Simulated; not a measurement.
# Gd4Au2, r2SCAN: a self-consistent calculation at fixed positions

Program: an electronic-structure code (development build), plane waves with its own PAW datasets. The cell is a known structure type with other elements put in, at an estimated volume. It was generated, and needn't be a real material.

## Input

Lengths are in Å, energies in eV and positions fractional. Keys for the starting density, mixing and convergence are left out.

```yaml
crystal:
  lattice:
    - [0.0, 0.0, 5.928495]
    - [3.693307, -3.693307, 2.964248]
    - [3.693307, 3.693307, -2.964248]
  atoms:
    - { symbol: Gd, position: [0.6588, 0.5, 0.8176] }
    - { symbol: Gd, position: [0.1588, 0.1824, 0.5] }
    - { symbol: Gd, position: [0.3412, 0.5, 0.1824] }
    - { symbol: Gd, position: [0.8412, 0.8176, 0.5] }
    - { symbol: Au, position: [0.25, 0.0, 0.0] }
    - { symbol: Au, position: [0.75, 0.0, 0.0] }
kpoints:
  mp_grid: { grid: [4, 4, 4], shift: [0.0, 0.5, 0.5] }
magnetization:
  spin_polarized: false
scf:
  occupations: { method: fermi_dirac }
  lower_state_search: standard
hamiltonian:
  pseudopotentials: { kind: paw }
  xc: r2scan
basis:
  ecutwfc: 500
```

## Result

- Free energy: -63683.2956 eV per cell, -10613.8826 eV per atom (its zero depends on the PAW datasets)
- Energy extrapolated to zero smearing: -63683.1104 eV per cell
- Valence electrons: 110
- k-points at the start of the run: 32 (the crystal's symmetry wasn't imposed)
- Spin: not polarised

Electrons near each atom are the smooth valence density's integral over a sphere (radii in Å: Gd 1.40, Au 1.40). The spheres may overlap, only waves up to 11 Å⁻¹ are summed, and the values aren't ionic charges.

| Atom | Electrons |
|---|---|
| Gd 1 | 15.86 |
| Gd 2 | 15.86 |
| Gd 3 | 15.86 |
| Gd 4 | 15.86 |
| Au 5 | 17.94 |
| Au 6 | 17.94 |

Long-wave Fourier components of the smooth valence density, as the integral over the cell of the density times exp(-iG·r), in electrons:

| h k l | d, Å | Re | Im |
|---|---|---|---|
| 0 0 1 | 5.223 | 15.0 | 0.00 |
| 0 1 0 | 5.223 | 15.0 | 0.00 |
| 0 1 1 | 3.693 | 7.32 | 0.00 |
| 0 1 -1 | 3.693 | 7.31 | 0.00 |
| 2 1 -1 | 2.964 | 18.4 | 0.00 |
| 1 1 -2 | 2.886 | -31.2 | 0.00 |
| 1 2 -1 | 2.886 | 31.2 | 0.00 |
| 1 0 -2 | 2.886 | 31.2 | 0.00 |
| 1 2 0 | 2.886 | -31.2 | 0.00 |
| 1 1 1 | 2.886 | 31.2 | 0.00 |
| 1 -1 -1 | 2.886 | -31.2 | 0.00 |
| 1 0 1 | 2.886 | -31.2 | 0.00 |
| 1 -1 0 | 2.886 | 31.2 | 0.00 |
| 0 0 2 | 2.612 | 26.6 | 0.00 |

This state isn't known to be the ground state. Spin polarisation was switched off, and a magnetic state may lie much lower.
